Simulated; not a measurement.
# Ga2Na2N2, a composed functional: a self-consistent calculation at fixed positions

Program: an electronic-structure code (development build), plane waves with its own PAW datasets. The cell is a known structure type with other elements put in, then strained and with its atoms displaced. It was generated, and needn't be a real material.

## Input

Lengths are in Å, energies in eV and positions fractional. Keys for the starting density, mixing and convergence are left out.

```yaml
crystal:
  lattice:
    - [1.593858, 2.776078, 0.004485]
    - [-1.617018, 2.78945, 0.015707]
    - [-0.036697, 0.038125, 10.491573]
  atoms:
    - { symbol: Ga, position: [0.009917, 0.990117, 0.00097] }
    - { symbol: Ga, position: [0.987611, 0.996244, 0.503318] }
    - { symbol: Na, position: [0.327362, 0.338151, 0.25183] }
    - { symbol: Na, position: [0.668715, 0.683972, 0.742515] }
    - { symbol: "N", position: [0.645803, 0.687666, 0.093552] }
    - { symbol: "N", position: [0.340915, 0.338953, 0.605964] }
kpoints:
  mp_grid: { grid: [6, 6, 2], shift: [0.0, 0.0, 0.0] }
magnetization:
  spin_polarized: false
scf:
  occupations: { method: fermi_dirac }
  lower_state_search: "off"
hamiltonian:
  pseudopotentials: { kind: paw }
  xc: { exchange: r2scan, correlation: pbesol }
basis:
  ecutwfc: 500
```

## Result

- Free energy: -11343.4710 eV per cell, -1890.5785 eV per atom (its zero depends on the PAW datasets)
- Energy extrapolated to zero smearing: -11343.3988 eV per cell
- Valence electrons: 54
- k-points at the start of the run: 40
- Spin: not polarised

Electrons near each atom are the smooth valence density's integral over a sphere (radii in Å: Ga 1.40, Na 1.40, N 1.02). The spheres may overlap, only waves up to 11 Å⁻¹ are summed, and the values aren't ionic charges.

| Atom | Electrons |
|---|---|
| Ga 1 | 12.21 |
| Ga 2 | 12.11 |
| Na 3 | 8.34 |
| Na 4 | 8.46 |
| N 5 | 4.79 |
| N 6 | 4.78 |

Long-wave Fourier components of the smooth valence density, as its integral over the cell times exp(-iG·r), in electrons:

| h k l | d, Å | Re | Im |
|---|---|---|---|
| 0 0 1 | 10.491 | -0.30 | 0.49 |
| 0 0 2 | 5.246 | 9.54 | -9.85 |
| 0 0 3 | 3.497 | 2.16 | 0.17 |
| 0 1 0 | 2.791 | 8.38 | 1.42 |
| 1 1 0 | 2.783 | 7.13 | 1.41 |
| 1 0 0 | 2.771 | 7.37 | -0.09 |
| 0 1 1 | 2.704 | -7.54 | 5.18 |
| 1 1 1 | 2.695 | 7.28 | -5.65 |
| 0 1 -1 | 2.691 | 8.42 | 4.11 |
| 1 1 -1 | 2.685 | -7.30 | -4.75 |
| 1 0 -1 | 2.681 | 8.09 | 2.77 |
| 1 0 1 | 2.678 | -8.25 | 2.75 |
| 0 0 4 | 2.623 | 24.1 | -3.41 |
| 0 1 2 | 2.474 | 21.8 | 3.05 |

This state isn't known to be the ground state.
